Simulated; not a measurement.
# O4Se2Sm4, a composed functional: a self-consistent calculation at fixed positions

Program: an electronic-structure code (development build), plane waves with its own PAW datasets. The cell is a slab in vacuum. It was generated, and needn't be a real material.

## Input

Lengths are in Å, energies in eV and positions fractional. Keys for the starting density, mixing and convergence are left out.

```yaml
crystal:
  lattice:
    - [3.857528, 0.0, 0.0]
    - [-1.715916, -3.431503, 0.0]
    - [0.0, 0.0, 24.785791]
  atoms:
    - { symbol: O, position: [0.661292, 0.325274, 0.033113], spin: 0.0 }
    - { symbol: O, position: [0.692689, 0.241837, 0.303323], spin: 0.0 }
    - { symbol: O, position: [0.353698, 0.594368, 0.238506], spin: 0.0 }
    - { symbol: O, position: [0.425102, 0.534413, 0.512171], spin: 0.0 }
    - { symbol: Se, position: [0.025463, 0.986067, 0.132521], spin: 0.0 }
    - { symbol: Se, position: [0.053614, 0.892497, 0.40866], spin: 0.0 }
    - { symbol: Sm, position: [0.682478, 0.269233, 0.214185], spin: 5.0 }
    - { symbol: Sm, position: [0.722368, 0.192663, 0.486252], spin: 5.0 }
    - { symbol: Sm, position: [0.349542, 0.640917, 0.0562], spin: 5.0 }
    - { symbol: Sm, position: [0.374929, 0.576252, 0.330141], spin: 5.0 }
kpoints:
  mp_grid: { grid: [5, 5, 1], shift: [0.0, 0.0, 0.0] }
magnetization:
  spin_polarized: true
scf:
  occupations: { method: fermi_dirac, width: 0.0733 }
hamiltonian:
  pseudopotentials: { kind: paw }
  xc: { exchange: { rpw86: 0.4, pbe: 0.6 }, correlation: pbe }
basis:
  ecutwfc: 420
```

## Result

- Free energy: -46336.1252 eV per cell, -4633.6125 eV per atom (its zero depends on the PAW datasets)
- Energy extrapolated to zero smearing: -46335.9468 eV per cell
- Valence electrons: 120
- k-points at the start of the run: 13
- Spin: collinear
- Total spin moment of the cell: about 20.0 μB

Electrons near each atom are the smooth valence density's integral over a sphere (radii in Å: O 0.95, Se 1.40, Sm 1.40). The spheres may overlap, only waves up to 11 Å⁻¹ are summed, and the values aren't ionic charges. The spin moments are the program's own, from other spheres that don't overlap.

| Atom | Electrons | Spin moment, μB |
|---|---|---|
| O 1 | 5.63 | -0.15 |
| O 2 | 5.71 | -0.11 |
| O 3 | 5.70 | -0.10 |
| O 4 | 5.61 | -0.15 |
| Se 5 | 15.17 | -0.19 |
| Se 6 | 15.20 | -0.16 |
| Sm 7 | 13.83 | 4.93 |
| Sm 8 | 13.74 | 4.96 |
| Sm 9 | 13.77 | 4.91 |
| Sm 10 | 13.81 | 4.96 |

Long-wave Fourier components of the smooth valence density, as its integral over the cell times exp(-iG·r), in electrons:

| h k l | d, Å | Re | Im |
|---|---|---|---|
| 0 0 1 | 24.786 | -9.32 | -68.9 |
| 0 0 2 | 12.393 | 10.5 | -2.82 |
| 0 0 3 | 8.262 | -8.63 | -21.5 |
| 0 0 4 | 6.196 | 9.36 | -6.52 |
| 0 0 5 | 4.957 | -9.39 | -11.7 |
| 0 0 6 | 4.131 | 7.52 | -9.64 |
| 0 0 7 | 3.541 | -13.9 | -8.24 |
| 1 0 0 | 3.450 | -7.26 | 0.54 |
| 0 1 0 | 3.432 | -2.50 | -3.86 |
| 1 0 1 | 3.417 | -1.87 | -2.82 |
| 1 0 -1 | 3.417 | 0.77 | -7.16 |
| 0 1 1 | 3.399 | -4.60 | 3.36 |
| 0 1 -1 | 3.399 | -1.02 | 1.90 |
| 1 0 2 | 3.324 | 4.75 | -1.37 |

This state isn't known to be the ground state. An open f shell has many self-consistent states, and a run often ends in a higher one.
